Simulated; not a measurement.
# Cs2Nd2Zn2Cl6, LDA: a self-consistent calculation at fixed positions

Program: an electronic-structure code (development build), plane waves with its own PAW datasets. The cell is a known structure type with other elements put in, at an estimated volume. It was generated, and needn't be a real material.

## Input

Lengths are in Å, energies in eV and positions fractional. Keys for the starting density, mixing and convergence are left out.

```yaml
crystal:
  lattice:
    - [4.313756, 0.0, 0.0]
    - [2.156878, -8.040791, 0.0]
    - [0.0, 0.0, -11.45034]
  atoms:
    - { symbol: Cs, position: [0.7429, 0.5142, 0.75] }
    - { symbol: Cs, position: [0.2571, 0.4858, 0.25] }
    - { symbol: Nd, position: [0.0, 0.0, 0.0] }
    - { symbol: Nd, position: [0.0, 0.0, 0.5] }
    - { symbol: Zn, position: [0.45998, 0.08004, 0.75] }
    - { symbol: Zn, position: [0.54002, 0.91996, 0.25] }
    - { symbol: Cl, position: [0.3746, 0.2508, 0.9381] }
    - { symbol: Cl, position: [0.6254, 0.7492, 0.4381] }
    - { symbol: Cl, position: [0.6254, 0.7492, 0.0619] }
    - { symbol: Cl, position: [0.3746, 0.2508, 0.5619] }
    - { symbol: Cl, position: [0.05888, 0.88224, 0.75] }
    - { symbol: Cl, position: [0.94112, 0.11776, 0.25] }
kpoints:
  mp_grid: { grid: [4, 3, 2], shift: [0.0, 0.0, 0.5] }
magnetization:
  spin_polarized: false
scf:
  occupations: { method: fermi_dirac }
  lower_state_search: "off"
hamiltonian:
  pseudopotentials: { kind: paw }
  xc: lda
basis:
  ecutwfc: 420
```

## Result

- Free energy: -38065.4029 eV per cell, -3172.1169 eV per atom (its zero depends on the PAW datasets)
- Energy extrapolated to zero smearing: -38064.5769 eV per cell
- Valence electrons: 112
- k-points at the start of the run: 7
- Spin: not polarised

Electrons near each atom are the smooth valence density's integral over a sphere (radii in Å: Cs 1.40, Nd 1.40, Zn 1.40, Cl 1.28). The spheres may overlap, only waves up to 11 Å⁻¹ are summed, and the values aren't ionic charges.

| Atom | Electrons |
|---|---|
| Cs 1 | 6.65 |
| Cs 2 | 6.65 |
| Nd 3 | 11.48 |
| Nd 4 | 11.48 |
| Zn 5 | 11.16 |
| Zn 6 | 11.16 |
| Cl 7 | 6.18 |
| Cl 8 | 6.18 |
| Cl 9 | 6.18 |
| Cl 10 | 6.18 |
| Cl 11 | 6.19 |
| Cl 12 | 6.19 |

Long-wave Fourier components of the smooth valence density, as its integral over the cell times exp(-iG·r), in electrons:

| h k l | d, Å | Re | Im |
|---|---|---|---|
| 0 1 0 | 8.041 | 38.8 | 0.00 |
| 0 1 1 | 6.580 | 10.4 | 0.00 |
| 0 1 -1 | 6.580 | -10.4 | 0.00 |
| 0 0 2 | 5.725 | -7.42 | 0.00 |
| 0 1 2 | 4.664 | 4.44 | 0.00 |
| 0 1 -2 | 4.664 | 4.44 | 0.00 |
| 1 0 0 | 4.167 | -6.31 | 0.00 |
| 1 1 0 | 4.167 | -6.31 | 0.00 |
| 0 2 0 | 4.020 | 18.8 | 0.00 |
| 1 0 1 | 3.915 | 4.09 | 0.00 |
| 1 0 -1 | 3.915 | -4.09 | 0.00 |
| 1 1 1 | 3.915 | -4.09 | 0.00 |
| 1 1 -1 | 3.915 | 4.09 | 0.00 |
| 0 2 1 | 3.793 | 8.31 | 0.00 |

This state isn't known to be the ground state.
